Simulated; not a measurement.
# BeK4As2, r2SCAN: a self-consistent calculation at fixed positions

Program: an electronic-structure code (development build), plane waves with its own PAW datasets. The cell is strained, with displaced atoms. It was generated, and needn't be a real material.

## Input

Lengths are in Å, energies in eV and positions fractional. Keys for the starting density, mixing and convergence are left out.

```yaml
crystal:
  lattice:
    - [2.942365, 5.167318, -0.074314]
    - [-2.763776, 5.06421, 0.038911]
    - [-0.23094, -3.44145, 8.725685]
  atoms:
    - { symbol: Be, position: [0.013407, 0.016025, 0.007214] }
    - { symbol: K, position: [0.3654, 0.382484, 0.130286] }
    - { symbol: K, position: [0.608552, 0.631424, 0.867505] }
    - { symbol: As, position: [0.07124, 0.090831, 0.241631] }
    - { symbol: As, position: [0.918216, 0.915944, 0.75266] }
    - { symbol: K, position: [0.20623, 0.188973, 0.625505] }
    - { symbol: K, position: [0.789859, 0.787578, 0.367644] }
kpoints:
  mp_grid: { grid: [4, 4, 2], shift: [0.5, 0.5, 0.5] }
magnetization:
  spin_polarized: false
scf:
  occupations: { method: fermi_dirac, width: 0.0382 }
  lower_state_search: "off"
hamiltonian:
  pseudopotentials: { kind: paw }
  xc: r2scan
basis:
  ecutwfc: 500
```

## Result

- Free energy: -15996.1485 eV per cell, -2285.1641 eV per atom (its zero depends on the PAW datasets)
- Energy extrapolated to zero smearing: -15996.1485 eV per cell
- Valence electrons: 68
- k-points at the start of the run: 16
- Spin: not polarised

Electrons near each atom are the smooth valence density's integral over a sphere (radii in Å: Be 1.31, K 1.40, As 1.40). The spheres may overlap, only waves up to 11 Å⁻¹ are summed, and the values aren't ionic charges.

| Atom | Electrons |
|---|---|
| Be 1 | 1.90 |
| K 2 | 7.82 |
| K 3 | 7.82 |
| As 4 | 14.12 |
| As 5 | 14.02 |
| K 6 | 7.82 |
| K 7 | 7.82 |

Long-wave Fourier components of the smooth valence density, as its integral over the cell times exp(-iG·r), in electrons:

| h k l | d, Å | Re | Im |
|---|---|---|---|
| 0 0 1 | 8.709 | 2.55 | -0.19 |
| 1 1 -1 | 5.024 | 16.8 | -0.46 |
| 1 0 0 | 4.929 | 18.0 | -0.12 |
| 0 1 0 | 4.849 | 17.8 | 0.12 |
| 1 0 -1 | 4.776 | 2.19 | 0.29 |
| 1 1 0 | 4.752 | 3.37 | -1.02 |
| 0 1 -1 | 4.546 | 3.56 | -1.22 |
| 0 0 2 | 4.354 | -25.6 | -1.05 |
| 1 1 -2 | 4.038 | -15.2 | 0.24 |
| 0 1 1 | 3.982 | -17.3 | 0.93 |
| 1 0 1 | 3.927 | -15.2 | -1.50 |
| 1 0 -2 | 3.704 | 1.33 | 0.34 |
| 1 1 1 | 3.644 | 1.82 | 0.88 |
| 0 1 -2 | 3.522 | 2.05 | 0.88 |

This state isn't known to be the ground state.
